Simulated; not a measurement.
# La2GeMgO6, PBE: a self-consistent calculation at fixed positions

Program: an electronic-structure code (development build), plane waves with its own PAW datasets. The cell matches entry 7117794 of the Crystallography Open Database, at 1.023 times its volume per atom.

## Input

Lengths are in Å, energies in eV and positions fractional. Keys for the starting density, mixing and convergence are left out.

```yaml
crystal:
  lattice:
    - [2.777393, 1.603527, 4.477253]
    - [-2.777393, 1.603527, 4.477253]
    - [0.0, -3.207054, 4.477253]
  atoms:
    - { symbol: La, position: [0.752, 0.752, 0.752] }
    - { symbol: Ge, position: [0.503, 0.503, 0.503] }
    - { symbol: Mg, position: [0.0, 0.0, 0.0] }
    - { symbol: O, position: [0.69, 0.255, 0.789] }
    - { symbol: O, position: [0.789, 0.69, 0.255] }
    - { symbol: O, position: [0.255, 0.789, 0.69] }
    - { symbol: O, position: [0.208, 0.324, 0.735] }
    - { symbol: O, position: [0.735, 0.208, 0.324] }
    - { symbol: O, position: [0.324, 0.735, 0.208] }
    - { symbol: La, position: [0.248, 0.248, 0.248] }
kpoints:
  mp_grid: { grid: [4, 4, 4], shift: [0.0, 0.0, 0.0] }
magnetization:
  spin_polarized: false
scf:
  occupations: { method: fermi_dirac }
  lower_state_search: "off"
hamiltonian:
  pseudopotentials: { kind: paw }
  xc: pbe
basis:
  ecutwfc: 420
```

## Result

- Free energy: -22136.6828 eV per cell, -2213.6683 eV per atom (its zero depends on the PAW datasets)
- Energy extrapolated to zero smearing: -22136.6828 eV per cell
- Valence electrons: 82
- k-points at the start of the run: 14
- Spin: not polarised

Electrons near each atom are the smooth valence density's integral over a sphere (radii in Å: La 1.40, Ge 1.40, Mg 1.40, O 0.95). The spheres may overlap, only waves up to 11 Å⁻¹ are summed, and the values aren't ionic charges.

| Atom | Electrons |
|---|---|
| La 1 | 8.18 |
| Ge 2 | 14.82 |
| Mg 3 | 9.74 |
| O 4 | 5.75 |
| O 5 | 5.75 |
| O 6 | 5.75 |
| O 7 | 5.75 |
| O 8 | 5.75 |
| O 9 | 5.75 |
| La 10 | 8.14 |

Long-wave Fourier components of the smooth valence density, as its integral over the cell times exp(-iG·r), in electrons:

| h k l | d, Å | Re | Im |
|---|---|---|---|
| 0 0 1 | 4.529 | -5.29 | 0.42 |
| 0 1 0 | 4.529 | -5.29 | 0.42 |
| 1 0 0 | 4.529 | -5.29 | 0.42 |
| 1 1 1 | 4.477 | -6.91 | 0.62 |
| 0 1 1 | 3.911 | 16.4 | 0.23 |
| 1 0 1 | 3.911 | 16.4 | 0.23 |
| 1 1 0 | 3.911 | 16.4 | 0.23 |
| 0 1 -1 | 2.777 | 13.6 | 0.75 |
| 1 0 -1 | 2.777 | 13.6 | -0.75 |
| 1 -1 0 | 2.777 | 13.6 | 0.75 |
| 1 1 2 | 2.753 | 15.4 | -0.14 |
| 1 2 1 | 2.753 | 15.4 | -0.14 |
| 2 1 1 | 2.753 | 15.4 | -0.14 |
| 1 1 -1 | 2.368 | -0.86 | -0.48 |

This state isn't known to be the ground state.
